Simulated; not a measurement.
# PtAl2, a composed functional: a self-consistent calculation at fixed positions

Program: an electronic-structure code (development build), plane waves with its own PAW datasets. The cell is strained, with displaced atoms. It was generated, and needn't be a real material.

## Input

Lengths are in Å, energies in eV and positions fractional. Keys for the starting density, mixing and convergence are left out.

```yaml
crystal:
  lattice:
    - [-0.002313, 3.125201, 3.012484]
    - [3.020789, 0.01692, 2.99325]
    - [2.996114, 3.081293, 0.041595]
  atoms:
    - { symbol: Pt, position: [0.009218, 0.006098, 0.996829] }
    - { symbol: Al, position: [0.262491, 0.251139, 0.248571] }
    - { symbol: Al, position: [0.741579, 0.754402, 0.768859] }
kpoints:
  mp_grid: { grid: [5, 5, 5], shift: [0.5, 0.5, 0.0] }
magnetization:
  spin_polarized: false
scf:
  occupations: { method: fermi_dirac, width: 0.0521 }
  lower_state_search: "off"
hamiltonian:
  pseudopotentials: { kind: paw }
  xc: { exchange: r2scan, correlation: pbesol }
basis:
  ecutwfc: 500
```

## Result

- Free energy: -13637.7714 eV per cell, -4545.9238 eV per atom (its zero depends on the PAW datasets)
- Energy extrapolated to zero smearing: -13637.7666 eV per cell
- Valence electrons: 24
- k-points at the start of the run: 63
- Spin: not polarised

Electrons near each atom are the smooth valence density's integral over a sphere (radii in Å: Pt 1.40, Al 1.40). The spheres may overlap, only waves up to 11 Å⁻¹ are summed, and the values aren't ionic charges.

| Atom | Electrons |
|---|---|
| Pt 1 | 17.25 |
| Al 2 | 2.11 |
| Al 3 | 2.11 |

Long-wave Fourier components of the smooth valence density, as its integral over the cell times exp(-iG·r), in electrons:

| h k l | d, Å | Re | Im |
|---|---|---|---|
| 1 0 0 | 3.520 | 12.3 | -0.73 |
| 1 1 1 | 3.518 | 12.4 | -0.94 |
| 0 1 0 | 3.492 | 12.4 | -0.48 |
| 0 0 1 | 3.454 | 12.4 | 0.25 |
| 1 0 1 | 3.094 | 10.1 | -0.35 |
| 0 1 1 | 3.010 | 10.0 | -0.13 |
| 1 1 0 | 2.982 | 9.87 | -1.02 |
| 2 1 1 | 2.169 | 6.98 | -0.95 |
| 1 -1 0 | 2.167 | 7.03 | -0.14 |
| 1 1 2 | 2.148 | 6.92 | -0.38 |
| 1 2 1 | 2.126 | 6.74 | -0.78 |
| 0 1 -1 | 2.126 | 6.80 | -0.41 |
| 1 0 -1 | 2.110 | 6.67 | -0.54 |
| 2 0 1 | 1.868 | 5.45 | -0.51 |

This state isn't known to be the ground state.
